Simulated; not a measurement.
# Ba4As4Hf2, r2SCAN: a self-consistent calculation at fixed positions

Program: an electronic-structure code (development build), plane waves with its own PAW datasets. The cell is a known structure type with other elements put in, at an estimated volume. It was generated, and needn't be a real material.

## Input

Lengths are in Å, energies in eV and positions fractional. Keys for the starting density, mixing and convergence are left out.

```yaml
crystal:
  lattice:
    - [0.0, 0.0, 6.59384]
    - [6.753621, -3.466781, 3.29692]
    - [6.753621, 3.466781, -3.29692]
  atoms:
    - { symbol: Ba, position: [0.30525, 0.05533, 0.66583] }
    - { symbol: Ba, position: [0.69475, 0.94467, 0.33417] }
    - { symbol: Ba, position: [0.19475, 0.66583, 0.05533] }
    - { symbol: Ba, position: [0.80525, 0.33417, 0.94467] }
    - { symbol: As, position: [0.2974, 0.81087, 0.40567] }
    - { symbol: As, position: [0.7026, 0.18913, 0.59433] }
    - { symbol: As, position: [0.2026, 0.40567, 0.81087] }
    - { symbol: As, position: [0.7974, 0.59433, 0.18913] }
    - { symbol: Hf, position: [0.25, 0.5, 0.5] }
    - { symbol: Hf, position: [0.75, 0.5, 0.5] }
kpoints:
  mp_grid: { grid: [4, 3, 3], shift: [0.5, 0.5, 0.5] }
magnetization:
  spin_polarized: false
scf:
  occupations: { method: fermi_dirac }
  lower_state_search: "off"
hamiltonian:
  pseudopotentials: { kind: paw }
  xc: r2scan
basis:
  ecutwfc: 500
```

## Result

- Free energy: -74792.7296 eV per cell, -7479.2730 eV per atom (its zero depends on the PAW datasets)
- Energy extrapolated to zero smearing: -74792.6673 eV per cell
- Valence electrons: 152
- k-points at the start of the run: 12
- Spin: not polarised

Electrons near each atom are the smooth valence density's integral over a sphere (radii in Å: Ba 1.40, As 1.40, Hf 1.40). The spheres may overlap, only waves up to 11 Å⁻¹ are summed, and the values aren't ionic charges.

| Atom | Electrons |
|---|---|
| Ba 1 | 7.39 |
| Ba 2 | 7.39 |
| Ba 3 | 7.39 |
| Ba 4 | 7.39 |
| As 5 | 14.28 |
| As 6 | 14.28 |
| As 7 | 14.28 |
| As 8 | 14.28 |
| Hf 9 | 24.22 |
| Hf 10 | 24.22 |

Long-wave Fourier components of the smooth valence density, as its integral over the cell times exp(-iG·r), in electrons:

| h k l | d, Å | Re | Im |
|---|---|---|---|
| 0 1 1 | 6.754 | 53.4 | 0.00 |
| 0 0 1 | 6.168 | -52.6 | 0.00 |
| 0 1 0 | 6.168 | -52.6 | 0.00 |
| 1 0 -2 | 3.901 | -25.5 | 0.00 |
| 1 1 1 | 3.901 | -25.5 | 0.00 |
| 1 2 0 | 3.901 | 25.5 | 0.00 |
| 1 -1 -1 | 3.901 | 25.5 | 0.00 |
| 0 1 2 | 3.776 | -39.1 | 0.00 |
| 0 2 1 | 3.776 | -39.1 | 0.00 |
| 0 1 -1 | 3.467 | -12.2 | 0.00 |
| 0 2 2 | 3.377 | -18.0 | 0.00 |
| 2 1 -1 | 3.297 | 22.2 | 0.00 |
| 0 0 2 | 3.084 | 30.2 | 0.00 |
| 0 2 0 | 3.084 | 30.2 | 0.00 |

This state isn't known to be the ground state.
